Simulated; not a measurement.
# F11K2Ga2, PBE: a self-consistent calculation at fixed positions

Program: an electronic-structure code (development build), plane waves with its own PAW datasets. The cell is a crystal's, with a point defect. It was generated, and needn't be a real material.

## Input

Lengths are in Å, energies in eV and positions fractional. Keys for the starting density, mixing and convergence are left out.

```yaml
crystal:
  lattice:
    - [4.98215, 0.030219, -0.019393]
    - [0.030219, 5.414528, -0.040016]
    - [-0.037626, -0.077637, 10.132018]
  atoms:
    - { symbol: F, position: [0.297289, 0.097456, 0.100779] }
    - { symbol: F, position: [0.163056, 0.715441, 0.894469] }
    - { symbol: F, position: [0.706706, 0.849352, 0.104619] }
    - { symbol: F, position: [0.750812, 0.124149, 0.594569] }
    - { symbol: F, position: [0.886527, 0.720691, 0.376696] }
    - { symbol: F, position: [0.323793, 0.859499, 0.6174] }
    - { symbol: F, position: [0.120213, 0.250816, 0.400675] }
    - { symbol: F, position: [0.294718, 0.711464, 0.271087] }
    - { symbol: F, position: [0.728735, 0.698946, 0.748627] }
    - { symbol: F, position: [0.678645, 0.294774, 0.247769] }
    - { symbol: F, position: [0.277465, 0.296493, 0.739371] }
    - { symbol: K, position: [0.518856, 0.465088, 0.030571] }
    - { symbol: K, position: [0.516315, 0.533322, 0.51187] }
    - { symbol: Ga, position: [0.003401, 0.02792, 0.262456] }
    - { symbol: Ga, position: [0.989307, 0.009766, 0.753304] }
kpoints:
  mp_grid: { grid: [4, 4, 2], shift: [0.5, 0.5, 0.0] }
magnetization:
  spin_polarized: false
scf:
  occupations: { method: fermi_dirac }
  lower_state_search: "off"
hamiltonian:
  pseudopotentials: { kind: paw }
  xc: pbe
basis:
  ecutwfc: 420
```

## Result

- Free energy: -19527.4946 eV per cell, -1301.8330 eV per atom (its zero depends on the PAW datasets)
- Energy extrapolated to zero smearing: -19527.1642 eV per cell
- Valence electrons: 121
- k-points at the start of the run: 16
- Spin: not polarised

Electrons near each atom are the smooth valence density's integral over a sphere (radii in Å: F 0.96, K 1.40, Ga 1.40). The spheres may overlap, only waves up to 11 Å⁻¹ are summed, and the values aren't ionic charges.

| Atom | Electrons |
|---|---|
| F 1 | 6.53 |
| F 2 | 6.49 |
| F 3 | 6.50 |
| F 4 | 6.54 |
| F 5 | 6.52 |
| F 6 | 6.51 |
| F 7 | 6.59 |
| F 8 | 6.48 |
| F 9 | 6.52 |
| F 10 | 6.54 |
| F 11 | 6.53 |
| K 12 | 7.88 |
| K 13 | 7.89 |
| Ga 14 | 11.66 |
| Ga 15 | 11.43 |

Long-wave Fourier components of the smooth valence density, as its integral over the cell times exp(-iG·r), in electrons:

| h k l | d, Å | Re | Im |
|---|---|---|---|
| 0 0 1 | 10.131 | -7.15 | -5.33 |
| 0 1 0 | 5.414 | 15.7 | 5.72 |
| 0 0 2 | 5.066 | -23.2 | -7.10 |
| 1 0 0 | 4.982 | 7.41 | -3.42 |
| 0 1 -1 | 4.805 | 4.65 | 3.48 |
| 0 1 1 | 4.745 | -4.64 | 3.94 |
| 1 0 -1 | 4.484 | -8.60 | -3.03 |
| 1 0 1 | 4.457 | -2.61 | -3.94 |
| 0 1 -2 | 3.727 | -13.5 | 14.6 |
| 1 1 0 | 3.687 | 23.6 | -1.58 |
| 0 1 2 | 3.671 | -25.7 | -12.1 |
| 1 -1 0 | 3.645 | 29.8 | -0.90 |
| 1 0 -2 | 3.565 | -29.7 | -22.0 |
| 1 0 2 | 3.539 | -16.4 | 21.7 |

This state isn't known to be the ground state.
